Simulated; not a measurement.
# Ti4O6, a composed functional: a self-consistent calculation at fixed positions

Program: an electronic-structure code (development build), plane waves with its own PAW datasets. The cell is strained, with displaced atoms. It was generated, and needn't be a real material.

## Input

Lengths are in Å, energies in eV and positions fractional. Keys for the starting density, mixing and convergence are left out.

```yaml
crystal:
  lattice:
    - [5.43029409, -0.01427291, 0.0053728]
    - [2.959105, 4.50787258, -0.00779026]
    - [2.97103386, 1.57907907, 4.22356266]
  atoms:
    - { symbol: Ti, position: [0.08651468, 0.11525778, 0.1179246], spin: 1.0 }
    - { symbol: Ti, position: [0.39845403, 0.39669569, 0.4072911], spin: 1.0 }
    - { symbol: Ti, position: [0.90242747, 0.90233082, 0.89463695], spin: 1.0 }
    - { symbol: Ti, position: [0.59234603, 0.59371856, 0.60607028], spin: 1.0 }
    - { symbol: O, position: [0.70571456, 0.80575853, 0.24423997], spin: 0.0 }
    - { symbol: O, position: [0.26315659, 0.7076965, 0.78163253], spin: 0.0 }
    - { symbol: O, position: [0.79317973, 0.24060561, 0.71155647], spin: 0.0 }
    - { symbol: O, position: [0.29488955, 0.19014354, 0.75554849], spin: 0.0 }
    - { symbol: O, position: [0.74721539, 0.31170265, 0.18431055], spin: 0.0 }
    - { symbol: O, position: [0.20350489, 0.74197048, 0.30223243], spin: 0.0 }
kpoints:
  mp_grid: { grid: [4, 4, 4], shift: [0.5, 0.0, 0.0] }
magnetization:
  spin_polarized: true
scf:
  occupations: { method: fermi_dirac }
hamiltonian:
  pseudopotentials: { kind: paw }
  xc:
    exchange: { pbe: { weight: 1.0, kappa: 1.11, mu: 0.1297 } }
    correlation: pbesol
basis:
  ecutwfc: 420
```

## Result

- Free energy: -13261.3640 eV per cell, -1326.1364 eV per atom (its zero depends on the PAW datasets)
- Energy extrapolated to zero smearing: -13261.3244 eV per cell
- Valence electrons: 84
- k-points at the start of the run: 32
- Spin: collinear, with every site's spin moment under 0.01 μB

Electrons near each atom are the smooth valence density's integral over a sphere (radii in Å: Ti 1.40, O 0.95). The spheres may overlap, only waves up to 11 Å⁻¹ are summed, and the values aren't ionic charges.

| Atom | Electrons |
|---|---|
| Ti 1 | 15.28 |
| Ti 2 | 15.71 |
| Ti 3 | 15.85 |
| Ti 4 | 15.87 |
| O 5 | 6.30 |
| O 6 | 6.53 |
| O 7 | 6.48 |
| O 8 | 6.30 |
| O 9 | 6.43 |
| O 10 | 6.30 |

Long-wave Fourier components of the smooth valence density, as its integral over the cell times exp(-iG·r), in electrons:

| h k l | d, Å | Re | Im |
|---|---|---|---|
| 1 1 1 | 4.518 | -0.92 | 0.52 |
| 1 0 0 | 4.244 | -0.24 | 0.14 |
| 0 1 0 | 4.231 | -0.17 | -0.96 |
| 0 0 1 | 4.224 | -0.32 | 0.50 |
| 1 0 1 | 3.740 | 19.5 | 0.92 |
| 1 1 0 | 3.723 | 20.4 | -0.15 |
| 0 1 1 | 3.707 | 18.0 | -0.57 |
| 2 1 1 | 2.709 | -29.4 | -0.70 |
| 1 1 2 | 2.693 | -29.8 | 0.74 |
| 1 2 1 | 2.690 | -29.3 | 1.68 |
| 1 -1 0 | 2.576 | 17.3 | 1.19 |
| 0 1 -1 | 2.573 | 17.4 | -1.23 |
| 1 0 -1 | 2.568 | 17.2 | 3.36 |
| 2 1 2 | 2.325 | 0.92 | 1.02 |

This state isn't known to be the ground state.
